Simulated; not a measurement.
# V2Ni2Li2O8, PBE +U: a self-consistent calculation at fixed positions

Program: an electronic-structure code (development build), plane waves with its own PAW datasets. The cell is a known structure type with other elements put in, at an estimated volume. It was generated, and needn't be a real material.

## Input

Lengths are in Å, energies in eV and positions fractional. Keys for the starting density, mixing and convergence are left out.

```yaml
crystal:
  lattice:
    - [0.0, 5.81653112, 0.0]
    - [5.65835374, 0.0, 0.0]
    - [2.82917687, 2.90826556, -4.37991827]
  atoms:
    - { symbol: V, position: [0.625, 0.375, 0.25], spin: 2.0 }
    - { symbol: V, position: [0.375, 0.625, 0.75], spin: -2.0 }
    - { symbol: Ni, position: [0.0, 0.0, 0.0], spin: 2.0 }
    - { symbol: Ni, position: [0.5, 0.0, 0.0], spin: -2.0 }
    - { symbol: Li, position: [0.0, 0.0, 0.5], spin: 0.0 }
    - { symbol: Li, position: [0.0, 0.5, 0.5], spin: 0.0 }
    - { symbol: O, position: [0.25, 0.25, 0.5], spin: 0.0 }
    - { symbol: O, position: [0.75, 0.25, 0.5], spin: 0.0 }
    - { symbol: O, position: [0.75, 0.75, 0.5], spin: 0.0 }
    - { symbol: O, position: [0.25, 0.75, 0.5], spin: 0.0 }
    - { symbol: O, position: [0.25, 0.25, 0.0], spin: 0.0 }
    - { symbol: O, position: [0.25, 0.75, 0.0], spin: 0.0 }
    - { symbol: O, position: [0.75, 0.25, 0.0], spin: 0.0 }
    - { symbol: O, position: [0.75, 0.75, 0.0], spin: 0.0 }
kpoints:
  mp_grid: { grid: [4, 4, 4], shift: [0.0, 0.0, 0.0] }
magnetization:
  spin_polarized: true
scf:
  occupations: { method: methfessel_paxton, width: 0.0156 }
hamiltonian:
  pseudopotentials: { kind: paw }
  xc: pbe
  hubbard:
    projectors: all-electron-ortho-atomic
    sites: [{ species: Ni, l: d, u_eff: 5.8 }]
basis:
  ecutwfc: 420
```

## Result

- Free energy: -22456.8043 eV per cell, -1604.0575 eV per atom (its zero depends on the PAW datasets)
- Energy extrapolated to zero smearing: -22456.8043 eV per cell
- Valence electrons: 116
- k-points at the start of the run: 36 (the crystal's symmetry wasn't imposed)
- Spin: collinear
- Total spin moment of the cell: about 0.0 μB

Electrons near each atom are the smooth valence density's integral over a sphere (radii in Å: V 1.40, Ni 1.38, Li 1.40, O 0.95). The spheres may overlap, only waves up to 11 Å⁻¹ are summed, and the values aren't ionic charges. The spin moments are the program's own, from other spheres that don't overlap.

| Atom | Electrons | Spin moment, μB |
|---|---|---|
| V 1 | 13.64 | 0.00 |
| V 2 | 13.64 | 0.00 |
| Ni 3 | 17.55 | 1.67 |
| Ni 4 | 17.55 | -1.67 |
| Li 5 | 3.46 | 0.00 |
| Li 6 | 3.46 | 0.00 |
| O 7 | 5.65 | 0.00 |
| O 8 | 5.65 | 0.00 |
| O 9 | 5.65 | 0.00 |
| O 10 | 5.65 | 0.00 |
| O 11 | 5.72 | 0.00 |
| O 12 | 5.72 | 0.00 |
| O 13 | 5.72 | 0.00 |
| O 14 | 5.72 | 0.00 |

Long-wave Fourier components of the smooth valence density, as its integral over the cell times exp(-iG·r), in electrons:

| h k l | d, Å | Re | Im |
|---|---|---|---|
| 1 0 0 | 4.846 | -10.1 | 0.00 |
| 1 0 1 | 4.846 | 10.1 | 0.00 |
| 0 1 0 | 4.753 | 16.6 | 0.00 |
| 0 1 1 | 4.753 | 16.7 | 0.00 |
| 0 0 1 | 4.380 | 26.0 | 0.00 |
| 1 1 0 | 2.976 | 16.1 | 0.00 |
| 1 1 2 | 2.976 | -16.1 | 0.00 |
| 1 -1 1 | 2.976 | -16.1 | 0.00 |
| 1 -1 -1 | 2.976 | 16.1 | 0.00 |
| 2 0 1 | 2.908 | 6.83 | 0.00 |
| 0 2 1 | 2.829 | 38.0 | 0.00 |
| 1 0 2 | 2.610 | 13.9 | 0.00 |
| 1 0 -1 | 2.610 | -13.9 | 0.00 |
| 0 1 2 | 2.595 | 35.4 | 0.00 |

This state isn't known to be the ground state.
